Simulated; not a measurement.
# K2H2, r2SCAN: a self-consistent calculation at fixed positions

Program: an electronic-structure code (development build), plane waves with its own PAW datasets. The cell is a known structure type with other elements put in, at an estimated volume. It was generated, and needn't be a real material.

## Input

Lengths are in Å, energies in eV and positions fractional. Keys for the starting density, mixing and convergence are left out.

```yaml
crystal:
  lattice:
    - [0.0, 4.558628, 0.0]
    - [3.952797, -2.279314, 0.0]
    - [1.315676, 2.279314, -7.440932]
  atoms:
    - { symbol: K, position: [0.0, 0.0, 0.0] }
    - { symbol: K, position: [0.0, 0.5, 0.5] }
    - { symbol: H, position: [0.5, 0.75, 0.75] }
    - { symbol: H, position: [0.5, 0.25, 0.25] }
kpoints:
  mp_grid: { grid: [5, 5, 3], shift: [0.0, 0.5, 0.0] }
magnetization:
  spin_polarized: false
scf:
  occupations: { method: fermi_dirac }
  lower_state_search: "off"
hamiltonian:
  pseudopotentials: { kind: paw }
  xc: r2scan
basis:
  ecutwfc: 500
```

## Result

- Free energy: -3117.5175 eV per cell, -779.3794 eV per atom (its zero depends on the PAW datasets)
- Energy extrapolated to zero smearing: -3117.5175 eV per cell
- Valence electrons: 20
- k-points at the start of the run: 38
- Spin: not polarised

Electrons near each atom are the smooth valence density's integral over a sphere (radii in Å: K 1.40, H 0.66). The spheres may overlap, only waves up to 11 Å⁻¹ are summed, and the values aren't ionic charges.

| Atom | Electrons |
|---|---|
| K 1 | 7.78 |
| K 2 | 7.78 |
| H 3 | 0.57 |
| H 4 | 0.57 |

Long-wave Fourier components of the smooth valence density, as the integral over the cell of the density times exp(-iG·r), in electrons:

| h k l | d, Å | Re | Im |
|---|---|---|---|
| 0 1 1 | 3.726 | 9.89 | 0.00 |
| 1 0 0 | 3.723 | 9.88 | 0.00 |
| 1 -1 1 | 3.723 | 9.88 | 0.00 |
| 0 0 2 | 3.720 | 9.88 | 0.00 |
| 0 1 -1 | 3.226 | 12.5 | 0.00 |
| 1 0 2 | 3.223 | 12.5 | 0.00 |
| 1 -1 -1 | 3.223 | 12.5 | 0.00 |
| 1 1 1 | 2.281 | 8.42 | 0.00 |
| 1 -2 0 | 2.281 | 8.42 | 0.00 |
| 2 -1 1 | 2.279 | 8.40 | 0.00 |
| 0 1 3 | 2.279 | 8.40 | 0.00 |
| 1 0 -2 | 2.279 | 8.40 | 0.00 |
| 1 -1 3 | 2.279 | 8.40 | 0.00 |
| 0 2 0 | 1.946 | 4.85 | 0.00 |

This state isn't known to be the ground state.
